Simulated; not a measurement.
# ThAg2, r2SCAN0: a self-consistent calculation at fixed positions

Program: an electronic-structure code (development build), plane waves with its own PAW datasets. The cell matches entry 1509724 of the Crystallography Open Database, at 1.018 times its volume per atom.

## Input

Lengths are in Å, energies in eV and positions fractional. Keys for the starting density, mixing and convergence are left out.

```yaml
crystal:
  lattice:
    - [2.432726, 4.213601, 0.0]
    - [-2.432726, 4.213601, 0.0]
    - [0.0, 0.0, 3.373729]
  atoms:
    - { symbol: Th, position: [0.0, 0.0, 0.0] }
    - { symbol: Ag, position: [0.3333, 0.3334, 0.5] }
    - { symbol: Ag, position: [0.6666, 0.6667, 0.5] }
kpoints:
  mp_grid: { grid: [3, 3, 3], shift: [0, 0, 0] }
magnetization:
  spin_polarized: false
scf:
  occupations: { method: fermi_dirac }
hamiltonian:
  pseudopotentials: { kind: paw }
  xc: r2scan0
basis:
  ecutwfc: 500
```

## Result

The hybrid ran on the mesh above. Its free energy and density were then corrected to a 4×4×5 mesh, by adding the change that an r2SCAN run showed between the two meshes.

- Free energy: -28448.3434 eV per cell, -9482.7811 eV per atom (its zero depends on the PAW datasets)
- Valence electrons: 50
- k-points at the start of the run: 8
- Spin: not polarised

Electrons near each atom are the smooth valence density's integral over a sphere (radii in Å: Th 1.40, Ag 1.40). The spheres may overlap, only waves up to 11 Å⁻¹ are summed, and the values aren't ionic charges.

| Atom | Electrons |
|---|---|
| Th 1 | 8.45 |
| Ag 2 | 18.21 |
| Ag 3 | 18.21 |

Long-wave Fourier components of the smooth valence density, as its integral over the cell times exp(-iG·r), in electrons:

| h k l | d, Å | Re | Im |
|---|---|---|---|
| 0 1 0 | 4.214 | -8.89 | 0.00 |
| 1 0 0 | 4.214 | -8.89 | 0.00 |
| 1 1 0 | 4.214 | -8.89 | 0.00 |
| 0 0 1 | 3.374 | -23.0 | 0.00 |
| 0 1 1 | 2.634 | 14.0 | 0.00 |
| 0 1 -1 | 2.634 | 14.0 | 0.00 |
| 1 0 1 | 2.634 | 14.0 | 0.00 |
| 1 0 -1 | 2.634 | 14.0 | 0.00 |
| 1 1 1 | 2.634 | 14.0 | 0.00 |
| 1 1 -1 | 2.634 | 14.0 | 0.00 |
| 1 -1 0 | 2.433 | 23.2 | 0.01 |
| 1 2 0 | 2.433 | 23.2 | -0.01 |
| 2 1 0 | 2.433 | 23.2 | 0.01 |
| 0 2 0 | 2.107 | -7.58 | 0.01 |

This state isn't known to be the ground state.
